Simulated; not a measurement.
# PrP, r2SCAN: a self-consistent calculation at fixed positions

Program: an electronic-structure code (development build), plane waves with its own PAW datasets. The cell is a known structure type with other elements put in, then strained and with its atoms displaced. It was generated, and needn't be a real material.

## Input

Lengths are in Å, energies in eV and positions fractional. Keys for the starting density, mixing and convergence are left out.

```yaml
crystal:
  lattice:
    - [0.073993, 3.002856, 3.031254]
    - [3.126121, -0.016825, 3.122072]
    - [3.110668, 3.078221, -0.001372]
  atoms:
    - { symbol: Pr, position: [0.969357, 0.959161, 0.080384] }
    - { symbol: P, position: [0.140355, 0.289233, 0.24904] }
kpoints:
  mp_grid: { grid: [5, 5, 5], shift: [0.5, 0.5, 0.5] }
magnetization:
  spin_polarized: false
scf:
  occupations: { method: fermi_dirac, width: 0.0842 }
  lower_state_search: standard
hamiltonian:
  pseudopotentials: { kind: paw }
  xc: r2scan
basis:
  ecutwfc: 500
```

## Result

- Free energy: -7707.8520 eV per cell, -3853.9260 eV per atom (its zero depends on the PAW datasets)
- Energy extrapolated to zero smearing: -7707.7212 eV per cell
- Valence electrons: 18
- k-points at the start of the run: 63
- Spin: not polarised

Electrons near each atom are the smooth valence density's integral over a sphere (radii in Å: Pr 1.40, P 1.39). The spheres may overlap, only waves up to 11 Å⁻¹ are summed, and the values aren't ionic charges.

| Atom | Electrons |
|---|---|
| Pr 1 | 10.63 |
| P 2 | 4.91 |

Long-wave Fourier components of the smooth valence density, as the integral over the cell of the density times exp(-iG·r), in electrons:

| h k l | d, Å | Re | Im |
|---|---|---|---|
| 0 1 0 | 3.590 | 6.01 | -0.81 |
| 0 0 1 | 3.567 | 6.09 | -6.03 |
| 1 1 1 | 3.564 | 5.68 | 1.96 |
| 1 0 0 | 3.451 | 8.17 | -0.67 |
| 0 1 1 | 3.080 | 3.74 | -0.98 |
| 1 1 0 | 3.075 | 3.47 | 1.70 |
| 1 0 1 | 3.047 | 3.99 | -3.00 |
| 1 2 1 | 2.209 | 3.58 | 0.74 |
| 0 1 -1 | 2.199 | 2.85 | 2.02 |
| 1 1 2 | 2.188 | 3.15 | -1.40 |
| 1 -1 0 | 2.145 | 3.26 | 0.20 |
| 1 0 -1 | 2.145 | 2.76 | 2.29 |
| 2 1 1 | 2.132 | 3.09 | 0.82 |
| 1 2 0 | 1.881 | 1.50 | 1.28 |

This state isn't known to be the ground state. Spin polarisation was switched off, and a magnetic state may lie much lower.
